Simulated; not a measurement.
# N2Br2H8, BLYP: a self-consistent calculation at fixed positions

Program: an electronic-structure code (development build), plane waves with its own PAW datasets. The cell is strained, with displaced atoms. It was generated, and needn't be a real material.

## Input

Lengths are in Å, energies in eV and positions fractional. Keys for the starting density, mixing and convergence are left out.

```yaml
crystal:
  lattice:
    - [5.901443, 6.2e-05, 0.000123]
    - [6.2e-05, 5.901813, -0.000631]
    - [8.8e-05, -0.000448, 4.19032]
  atoms:
    - { symbol: "N", position: [0.993962, 0.983928, 0.999556] }
    - { symbol: "N", position: [0.500919, 0.499627, 0.965323] }
    - { symbol: Br, position: [0.017129, 0.504814, 0.478035] }
    - { symbol: Br, position: [0.503113, 0.008159, 0.535495] }
    - { symbol: H, position: [0.000523, 0.152252, 0.177295] }
    - { symbol: H, position: [0.340904, 0.513317, 0.118972] }
    - { symbol: H, position: [0.019924, 0.84401, 0.174555] }
    - { symbol: H, position: [0.656976, 0.503888, 0.149663] }
    - { symbol: H, position: [0.493221, 0.360953, 0.853107] }
    - { symbol: H, position: [0.847934, 0.992373, 0.877018] }
    - { symbol: H, position: [0.48917, 0.629301, 0.890473] }
    - { symbol: H, position: [0.154708, 0.992259, 0.842884] }
kpoints:
  mp_grid: { grid: [3, 3, 4], shift: [0.5, 0.5, 0.0] }
magnetization:
  spin_polarized: false
scf:
  occupations: { method: fermi_dirac }
  lower_state_search: "off"
hamiltonian:
  pseudopotentials: { kind: paw }
  xc: blyp
basis:
  ecutwfc: 420
```

## Result

- Free energy: -6490.2307 eV per cell, -540.8526 eV per atom (its zero depends on the PAW datasets)
- Energy extrapolated to zero smearing: -6490.2307 eV per cell
- Valence electrons: 32
- k-points at the start of the run: 19
- Spin: not polarised

Electrons near each atom are the smooth valence density's integral over a sphere (radii in Å: N 1.02, Br 1.40, H 0.66). The spheres may overlap, only waves up to 11 Å⁻¹ are summed, and the values aren't ionic charges.

| Atom | Electrons |
|---|---|
| N 1 | 5.33 |
| N 2 | 5.68 |
| Br 3 | 6.06 |
| Br 4 | 6.08 |
| H 5 | 0.63 |
| H 6 | 0.74 |
| H 7 | 0.78 |
| H 8 | 0.66 |
| H 9 | 1.08 |
| H 10 | 0.96 |
| H 11 | 1.39 |
| H 12 | 0.73 |

Long-wave Fourier components of the smooth valence density, as its integral over the cell times exp(-iG·r), in electrons:

| h k l | d, Å | Re | Im |
|---|---|---|---|
| 0 1 0 | 5.902 | -0.13 | 0.46 |
| 1 0 0 | 5.901 | -0.04 | -0.51 |
| 0 0 1 | 4.190 | 2.44 | 1.08 |
| 1 1 0 | 4.173 | 2.38 | 1.53 |
| 1 -1 0 | 4.173 | 2.19 | -0.10 |
| 0 1 -1 | 3.417 | -0.32 | -0.51 |
| 1 0 1 | 3.417 | -0.20 | -2.61 |
| 1 0 -1 | 3.417 | -0.23 | 3.40 |
| 0 1 1 | 3.416 | -0.07 | 1.69 |
| 1 -1 1 | 2.957 | 13.9 | 0.42 |
| 1 1 -1 | 2.957 | 13.9 | -0.50 |
| 1 1 1 | 2.957 | 13.7 | 0.44 |
| 1 -1 -1 | 2.957 | 13.6 | -0.74 |
| 0 2 0 | 2.951 | 13.9 | 0.19 |

This state isn't known to be the ground state.
